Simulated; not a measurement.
# S2Ag4Cu2NiO2, r2SCAN: a self-consistent calculation at fixed positions

Program: an electronic-structure code (development build), plane waves with its own PAW datasets. The cell is a stack of two films. It was generated, and needn't be a real material.

## Input

Lengths are in Å, energies in eV and positions fractional. Keys for the starting density, mixing and convergence are left out.

```yaml
crystal:
  lattice:
    - [3.412524, -0.009563, 0.01821]
    - [-1.616069, -3.02278, 0.015031]
    - [0.091188, -0.134997, 17.049481]
  atoms:
    - { symbol: S, position: [0.582518, 0.267036, 0.385079] }
    - { symbol: S, position: [0.195221, 0.700301, 0.081913] }
    - { symbol: Ag, position: [0.433794, 0.483087, 0.541008] }
    - { symbol: Ag, position: [0.35543, 0.471867, 0.235467] }
    - { symbol: Cu, position: [0.968057, 0.930017, 0.384084] }
    - { symbol: Cu, position: [0.862382, 0.993966, 0.076487] }
    - { symbol: Ni, position: [0.690761, 0.434585, 0.715896] }
    - { symbol: O, position: [0.355348, 0.853921, 0.670991] }
    - { symbol: O, position: [0.967611, 0.09103, 0.754262] }
    - { symbol: Ag, position: [0.696964, 0.474556, 0.929477] }
    - { symbol: Ag, position: [0.30342, 0.814851, 0.841341] }
kpoints:
  mp_grid: { grid: [6, 6, 1], shift: [0.0, 0.5, 0.0] }
magnetization:
  spin_polarized: false
scf:
  occupations: { method: fermi_dirac, width: 0.0359 }
  lower_state_search: "off"
hamiltonian:
  pseudopotentials: { kind: paw }
  xc: r2scan
basis:
  ecutwfc: 500
```

## Result

- Free energy: -52464.2567 eV per cell, -4769.4779 eV per atom (its zero depends on the PAW datasets)
- Energy extrapolated to zero smearing: -52464.2454 eV per cell
- Valence electrons: 156
- k-points at the start of the run: 18
- Spin: not polarised

Electrons near each atom are the smooth valence density's integral over a sphere (radii in Å: S 1.32, Ag 1.40, Cu 1.40, Ni 1.38, O 0.95). The spheres may overlap, only waves up to 11 Å⁻¹ are summed, and the values aren't ionic charges.

| Atom | Electrons |
|---|---|
| S 1 | 6.19 |
| S 2 | 6.24 |
| Ag 3 | 17.77 |
| Ag 4 | 17.82 |
| Cu 5 | 19.73 |
| Cu 6 | 19.77 |
| Ni 7 | 17.64 |
| O 8 | 5.48 |
| O 9 | 5.56 |
| Ag 10 | 18.19 |
| Ag 11 | 18.24 |

Long-wave Fourier components of the smooth valence density, as its integral over the cell times exp(-iG·r), in electrons:

| h k l | d, Å | Re | Im |
|---|---|---|---|
| 0 0 1 | 17.047 | 7.56 | 10.5 |
| 0 0 2 | 8.524 | -6.68 | 10.3 |
| 0 0 3 | 5.682 | 1.00 | -12.8 |
| 0 0 4 | 4.262 | -5.60 | -2.51 |
| 0 0 5 | 3.409 | -15.0 | 3.01 |
| 0 1 0 | 3.027 | -12.0 | 8.46 |
| 1 0 0 | 3.014 | -8.68 | 7.61 |
| 0 1 1 | 2.989 | 4.22 | -7.82 |
| 1 0 1 | 2.976 | -0.05 | -4.17 |
| 0 1 -1 | 2.972 | 8.69 | 17.8 |
| 1 0 -1 | 2.959 | 14.2 | 27.8 |
| 1 -1 0 | 2.931 | 29.3 | -6.52 |
| 1 -1 1 | 2.889 | 7.92 | -26.5 |
| 1 -1 -1 | 2.888 | -40.2 | 30.6 |

This state isn't known to be the ground state.
